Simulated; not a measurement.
# SmO6MoBa2, r2SCAN: a self-consistent calculation at fixed positions

Program: an electronic-structure code (development build), plane waves with its own PAW datasets. The cell is strained, with displaced atoms. It was generated, and needn't be a real material.

## Input

Lengths are in Å, energies in eV and positions fractional. Keys for the starting density, mixing and convergence are left out.

```yaml
crystal:
  lattice:
    - [0.010051, 5.93809, -0.016886]
    - [5.811413, 0.010051, 0.160804]
    - [2.796626, 2.986053, -4.060296]
  atoms:
    - { symbol: Sm, position: [0.505549, 0.510848, 0.999939] }
    - { symbol: O, position: [0.236422, 0.24757, 0.529249] }
    - { symbol: O, position: [0.76473, 0.774743, 0.462427] }
    - { symbol: Mo, position: [0.999508, 0.008362, 0.000892] }
    - { symbol: Ba, position: [0.762098, 0.257155, 0.484997] }
    - { symbol: Ba, position: [0.242253, 0.734586, 0.510652] }
    - { symbol: O, position: [0.234873, 0.225973, 0.988721] }
    - { symbol: O, position: [0.231257, 0.761351, 0.004446] }
    - { symbol: O, position: [0.772853, 0.761757, 0.99952] }
    - { symbol: O, position: [0.762178, 0.225808, 0.006304] }
kpoints:
  mp_grid: { grid: [4, 4, 4], shift: [0.5, 0.0, 0.5] }
magnetization:
  spin_polarized: false
scf:
  occupations: { method: fermi_dirac, width: 0.0651 }
  lower_state_search: standard
hamiltonian:
  pseudopotentials: { kind: paw }
  xc: r2scan
basis:
  ecutwfc: 500
```

## Result

- Free energy: -28574.7913 eV per cell, -2857.4791 eV per atom (its zero depends on the PAW datasets)
- Energy extrapolated to zero smearing: -28574.7351 eV per cell
- Valence electrons: 86
- k-points at the start of the run: 32
- Spin: not polarised

Electrons near each atom are the smooth valence density's integral over a sphere (radii in Å: Sm 1.40, O 0.95, Mo 1.40, Ba 1.40). The spheres may overlap, only waves up to 11 Å⁻¹ are summed, and the values aren't ionic charges.

| Atom | Electrons |
|---|---|
| Sm 1 | 14.13 |
| O 2 | 5.78 |
| O 3 | 5.79 |
| Mo 4 | 13.85 |
| Ba 5 | 7.38 |
| Ba 6 | 7.38 |
| O 7 | 5.80 |
| O 8 | 5.77 |
| O 9 | 5.79 |
| O 10 | 5.80 |

Long-wave Fourier components of the smooth valence density, as its integral over the cell times exp(-iG·r), in electrons:

| h k l | d, Å | Re | Im |
|---|---|---|---|
| 0 1 0 | 4.877 | 0.93 | 0.32 |
| 1 0 1 | 4.834 | 2.80 | 0.44 |
| 1 0 0 | 4.807 | 2.55 | 0.42 |
| 0 1 1 | 4.630 | 2.40 | 0.33 |
| 1 1 1 | 4.159 | 21.0 | -2.71 |
| 1 -1 0 | 4.143 | 20.8 | 1.59 |
| 0 0 1 | 4.128 | 20.9 | -0.44 |
| 1 -1 1 | 2.990 | 14.2 | -0.10 |
| 1 1 0 | 2.983 | 14.1 | -0.09 |
| 2 0 1 | 2.969 | 14.2 | -0.48 |
| 0 2 1 | 2.902 | 13.5 | -3.95 |
| 1 1 2 | 2.879 | 13.6 | -1.67 |
| 1 -1 -1 | 2.862 | 13.1 | -0.97 |
| 0 1 -1 | 2.541 | -1.08 | 0.52 |

This state isn't known to be the ground state.
